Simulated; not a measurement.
# B6Tb, PBE: a self-consistent calculation at fixed positions

Program: an electronic-structure code (development build), plane waves with its own PAW datasets. The cell is a known structure type with other elements put in, at an estimated volume. It was generated, and needn't be a real material.

## Input

Lengths are in Å, energies in eV and positions fractional. Keys for the starting density, mixing and convergence are left out.

```yaml
crystal:
  lattice:
    - [4.18862182, 0.0, 0.0]
    - [0.0, 4.18862182, 0.0]
    - [0.0, 0.0, 4.18862182]
  atoms:
    - { symbol: B, position: [0.207, 0.5, 0.5] }
    - { symbol: B, position: [0.5, 0.207, 0.5] }
    - { symbol: B, position: [0.793, 0.5, 0.5] }
    - { symbol: B, position: [0.5, 0.793, 0.5] }
    - { symbol: B, position: [0.5, 0.5, 0.207] }
    - { symbol: B, position: [0.5, 0.5, 0.793] }
    - { symbol: Tb, position: [0.0, 0.0, 0.0], spin: 6.0 }
kpoints:
  mp_grid: { grid: [4, 4, 4], shift: [0.5, 0.5, 0.5] }
magnetization:
  spin_polarized: true
scf:
  occupations: { method: fermi_dirac }
hamiltonian:
  pseudopotentials: { kind: paw }
  xc: pbe
basis:
  ecutwfc: 420
```

## Result

- Free energy: -10882.2957 eV per cell, -1554.6137 eV per atom (its zero depends on the PAW datasets)
- Energy extrapolated to zero smearing: -10882.1944 eV per cell
- Valence electrons: 37
- k-points at the start of the run: 32 (the crystal's symmetry wasn't imposed)
- Spin: collinear
- Total spin moment of the cell: about 5.7 μB

Electrons near each atom are the smooth valence density's integral over a sphere (radii in Å: B 1.15, Tb 1.40). The spheres may overlap, only waves up to 11 Å⁻¹ are summed, and the values aren't ionic charges. The spin moments are the program's own, from other spheres that don't overlap.

| Atom | Electrons | Spin moment, μB |
|---|---|---|
| B 1 | 3.56 | 0.00 |
| B 2 | 3.56 | 0.00 |
| B 3 | 3.56 | 0.00 |
| B 4 | 3.56 | 0.00 |
| B 5 | 3.56 | 0.00 |
| B 6 | 3.56 | 0.00 |
| Tb 7 | 16.63 | 5.64 |

Long-wave Fourier components of the smooth valence density, as its integral over the cell times exp(-iG·r), in electrons:

| h k l | d, Å | Re | Im |
|---|---|---|---|
| 0 0 1 | 4.189 | 7.03 | 0.00 |
| 0 1 0 | 4.189 | 7.03 | 0.00 |
| 1 0 0 | 4.189 | 7.03 | 0.00 |
| 0 1 1 | 2.962 | 12.7 | 0.00 |
| 0 1 -1 | 2.962 | 12.7 | 0.00 |
| 1 0 1 | 2.962 | 12.7 | 0.00 |
| 1 0 -1 | 2.962 | 12.7 | 0.00 |
| 1 1 0 | 2.962 | 12.7 | 0.00 |
| 1 -1 0 | 2.962 | 12.7 | 0.00 |
| 1 1 1 | 2.418 | 11.2 | 0.00 |
| 1 1 -1 | 2.418 | 11.2 | 0.00 |
| 1 -1 1 | 2.418 | 11.2 | 0.00 |
| 1 -1 -1 | 2.418 | 11.2 | 0.00 |
| 0 0 2 | 2.094 | 9.62 | 0.00 |

This state isn't known to be the ground state. An open f shell has many self-consistent states, and a run often ends in a higher one.
